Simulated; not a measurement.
# Cr4O6, r2SCAN: a self-consistent calculation at fixed positions

Program: an electronic-structure code (development build), plane waves with its own PAW datasets. The cell is strained, with displaced atoms. It was generated, and needn't be a real material.

## Input

Lengths are in Å, energies in eV and positions fractional. Keys for the starting density, mixing and convergence are left out.

```yaml
crystal:
  lattice:
    - [5.34416419, -0.00168956, 0.06942077]
    - [3.06389872, 4.29862523, 0.05556472]
    - [3.11773215, 1.58091926, 3.91797977]
  atoms:
    - { symbol: Cr, position: [0.09506265, 0.07976041, 0.12049591], spin: 3.0 }
    - { symbol: Cr, position: [0.42248469, 0.40145615, 0.38683026], spin: 3.0 }
    - { symbol: Cr, position: [0.89612538, 0.88400151, 0.91669379], spin: 3.0 }
    - { symbol: Cr, position: [0.58449671, 0.57985904, 0.64279457], spin: 3.0 }
    - { symbol: O, position: [0.6342771, 0.81343579, 0.27984908] }
    - { symbol: O, position: [0.25594894, 0.72302852, 0.77348413] }
    - { symbol: O, position: [0.7991554, 0.26920626, 0.68644173] }
    - { symbol: O, position: [0.335648, 0.21139132, 0.72914123] }
    - { symbol: O, position: [0.72929833, 0.30904143, 0.21509351] }
    - { symbol: O, position: [0.20626755, 0.73479216, 0.31918641] }
kpoints:
  mp_grid: { grid: [5, 5, 5], shift: [0.5, 0.5, 0.0] }
magnetization:
  spin_polarized: true
scf:
  occupations: { method: methfessel_paxton, width: 0.0484 }
hamiltonian:
  pseudopotentials: { kind: paw }
  xc: r2scan
basis:
  ecutwfc: 500
```

## Result

- Free energy: -16899.9146 eV per cell, -1689.9915 eV per atom (its zero depends on the PAW datasets)
- Energy extrapolated to zero smearing: -16899.9146 eV per cell
- Valence electrons: 92
- k-points at the start of the run: 63
- Spin: collinear
- Total spin moment of the cell: about 0.4 μB

Electrons near each atom are the smooth valence density's integral over a sphere (radii in Å: Cr 1.40, O 0.95). The spheres may overlap, only waves up to 11 Å⁻¹ are summed, and the values aren't ionic charges. The spin moments are the program's own, from other spheres that don't overlap.

| Atom | Electrons | Spin moment, μB |
|---|---|---|
| Cr 1 | 18.29 | 0.50 |
| Cr 2 | 21.40 | -0.07 |
| Cr 3 | 18.20 | -0.60 |
| Cr 4 | 20.63 | 0.28 |
| O 5 | 6.48 | 0.01 |
| O 6 | 7.12 | 0.01 |
| O 7 | 6.90 | 0.00 |
| O 8 | 6.73 | 0.01 |
| O 9 | 7.36 | 0.00 |
| O 10 | 6.95 | 0.00 |

Long-wave Fourier components of the smooth valence density, as its integral over the cell times exp(-iG·r), in electrons:

| h k l | d, Å | Re | Im |
|---|---|---|---|
| 1 1 1 | 4.518 | -1.89 | -0.48 |
| 1 0 0 | 4.003 | -5.27 | 0.22 |
| 0 1 0 | 3.975 | -1.28 | 0.99 |
| 0 0 1 | 3.871 | -1.56 | -0.46 |
| 1 0 1 | 3.571 | 19.9 | 0.51 |
| 0 1 1 | 3.525 | 18.9 | -0.73 |
| 1 1 0 | 3.481 | 25.7 | 0.38 |
| 2 1 1 | 2.651 | -31.8 | 0.51 |
| 1 2 1 | 2.616 | -34.1 | -0.70 |
| 1 1 2 | 2.591 | -35.8 | 3.51 |
| 1 -1 0 | 2.433 | 22.3 | -2.93 |
| 0 1 -1 | 2.360 | 23.7 | 5.38 |
| 1 0 -1 | 2.358 | 24.0 | 2.63 |
| 2 1 2 | 2.285 | -1.48 | -1.80 |

This state isn't known to be the ground state.
